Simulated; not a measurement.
# Y4Au4Cd2, r2SCAN: a self-consistent calculation at fixed positions

Program: an electronic-structure code (development build), plane waves with its own PAW datasets. The cell is a known structure type with other elements put in, then strained and with its atoms displaced. It was generated, and needn't be a real material.

## Input

Lengths are in Å, energies in eV and positions fractional. Keys for the starting density, mixing and convergence are left out.

```yaml
crystal:
  lattice:
    - [8.257132, 0.018892, -0.012618]
    - [0.018892, 8.29076, -0.000281]
    - [-0.006189, -0.000138, 4.049697]
  atoms:
    - { symbol: "Y", position: [0.159121, 0.683454, 0.510839] }
    - { symbol: "Y", position: [0.33267, 0.188512, 0.488121] }
    - { symbol: "Y", position: [0.833425, 0.330834, 0.449973] }
    - { symbol: "Y", position: [0.678015, 0.84538, 0.496608] }
    - { symbol: Au, position: [0.358561, 0.876197, 0.958433] }
    - { symbol: Au, position: [0.13048, 0.387784, 0.992204] }
    - { symbol: Au, position: [0.603039, 0.137979, 0.009164] }
    - { symbol: Au, position: [0.886163, 0.636883, 0.985654] }
    - { symbol: Cd, position: [0.985113, 0.984119, 0.049572] }
    - { symbol: Cd, position: [0.522073, 0.497292, 0.87417] }
kpoints:
  mp_grid: { grid: [2, 2, 5], shift: [0.0, 0.0, 0.5] }
magnetization:
  spin_polarized: false
scf:
  occupations: { method: methfessel_paxton, width: 0.0932 }
  lower_state_search: "off"
hamiltonian:
  pseudopotentials: { kind: paw }
  xc: r2scan
basis:
  ecutwfc: 500
```

## Result

- Free energy: -84635.6894 eV per cell, -8463.5689 eV per atom (its zero depends on the PAW datasets)
- Energy extrapolated to zero smearing: -84635.6905 eV per cell
- Valence electrons: 160
- k-points at the start of the run: 12
- Spin: not polarised

Electrons near each atom are the smooth valence density's integral over a sphere (radii in Å: Y 1.40, Au 1.40, Cd 1.40). The spheres may overlap, only waves up to 11 Å⁻¹ are summed, and the values aren't ionic charges.

| Atom | Electrons |
|---|---|
| Y 1 | 8.69 |
| Y 2 | 8.66 |
| Y 3 | 8.63 |
| Y 4 | 8.63 |
| Au 5 | 17.82 |
| Au 6 | 17.85 |
| Au 7 | 17.86 |
| Au 8 | 17.87 |
| Cd 9 | 18.64 |
| Cd 10 | 18.62 |

Long-wave Fourier components of the smooth valence density, as its integral over the cell times exp(-iG·r), in electrons:

| h k l | d, Å | Re | Im |
|---|---|---|---|
| 0 1 0 | 8.291 | -0.59 | 1.85 |
| 1 0 0 | 8.257 | 1.31 | 0.47 |
| 1 1 0 | 5.864 | -5.08 | 7.85 |
| 1 -1 0 | 5.837 | -5.58 | -8.82 |
| 0 2 0 | 4.145 | 13.8 | 6.25 |
| 2 0 0 | 4.128 | 18.9 | -1.04 |
| 0 0 1 | 4.050 | 56.5 | 9.04 |
| 1 2 0 | 3.712 | 20.3 | 5.09 |
| 2 1 0 | 3.702 | -20.5 | 7.07 |
| 1 -2 0 | 3.698 | -18.9 | -1.74 |
| 2 -1 0 | 3.689 | 19.1 | 9.95 |
| 1 0 -1 | 3.640 | 0.03 | 15.6 |
| 0 1 -1 | 3.639 | 7.60 | 15.8 |
| 0 1 1 | 3.639 | -3.18 | -12.5 |

This state isn't known to be the ground state.
